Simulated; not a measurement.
# ZrCo3B2, r2SCAN +U: a self-consistent calculation at fixed positions

Program: an electronic-structure code (development build), plane waves with its own PAW datasets. The cell matches entry 1510632 of the Crystallography Open Database, at 1.043 times its volume per atom.

## Input

Lengths are in Å, energies in eV and positions fractional. Keys for the starting density, mixing and convergence are left out.

```yaml
crystal:
  lattice:
    - [2.465705, 4.270725, 0.0]
    - [-2.465705, 4.270725, 0.0]
    - [0.0, 0.0, 3.085807]
  atoms:
    - { symbol: Zr, position: [0.0, 0.0, 0.0] }
    - { symbol: Co, position: [0.5, 0.5, 0.5] }
    - { symbol: Co, position: [0.5, 0.0, 0.5] }
    - { symbol: Co, position: [0.0, 0.5, 0.5] }
    - { symbol: B, position: [0.3333, 0.3334, 0.0] }
    - { symbol: B, position: [0.6666, 0.6667, 0.0] }
kpoints:
  mp_grid: { grid: [4, 4, 6], shift: [0.0, 0.0, 0.5] }
magnetization:
  spin_polarized: false
scf:
  occupations: { method: fermi_dirac, width: 0.1442 }
  lower_state_search: "off"
hamiltonian:
  pseudopotentials: { kind: paw }
  xc: r2scan
  hubbard:
    projectors: all-electron-ortho-atomic
    sites: [{ species: Co, l: d, u_eff: 3.72 }]
basis:
  ecutwfc: 500
```

## Result

- Free energy: -19896.5477 eV per cell, -3316.0913 eV per atom (its zero depends on the PAW datasets)
- Energy extrapolated to zero smearing: -19896.4423 eV per cell
- Valence electrons: 69
- k-points at the start of the run: 21
- Spin: not polarised

Electrons near each atom are the smooth valence density's integral over a sphere (radii in Å: Zr 1.40, Co 1.39, B 1.15). The spheres may overlap, only waves up to 11 Å⁻¹ are summed, and the values aren't ionic charges.

| Atom | Electrons |
|---|---|
| Zr 1 | 9.82 |
| Co 2 | 17.48 |
| Co 3 | 17.48 |
| Co 4 | 17.48 |
| B 5 | 2.95 |
| B 6 | 2.95 |

Eigenvalues of the Hubbard occupation matrices (for one spin):

- Co 2 3d: 0.67 0.73 0.78 0.89 0.90
- Co 3 3d: 0.67 0.73 0.78 0.89 0.90
- Co 4 3d: 0.67 0.73 0.78 0.89 0.90

Long-wave Fourier components of the smooth valence density, as its integral over the cell times exp(-iG·r), in electrons:

| h k l | d, Å | Re | Im |
|---|---|---|---|
| 0 1 0 | 4.271 | -8.47 | 0.00 |
| 1 0 0 | 4.271 | -8.47 | 0.00 |
| 1 1 0 | 4.271 | -8.47 | 0.00 |
| 0 0 1 | 3.086 | -29.8 | 0.00 |
| 0 1 1 | 2.501 | 15.0 | 0.00 |
| 0 1 -1 | 2.501 | 15.0 | 0.00 |
| 1 0 1 | 2.501 | 15.0 | 0.00 |
| 1 0 -1 | 2.501 | 15.0 | 0.00 |
| 1 1 1 | 2.501 | 15.0 | 0.00 |
| 1 1 -1 | 2.501 | 15.0 | 0.00 |
| 1 -1 0 | 2.466 | -5.04 | 0.00 |
| 1 2 0 | 2.466 | -5.04 | 0.00 |
| 2 1 0 | 2.466 | -5.04 | 0.00 |
| 0 2 0 | 2.135 | 33.2 | 0.00 |

This state isn't known to be the ground state.
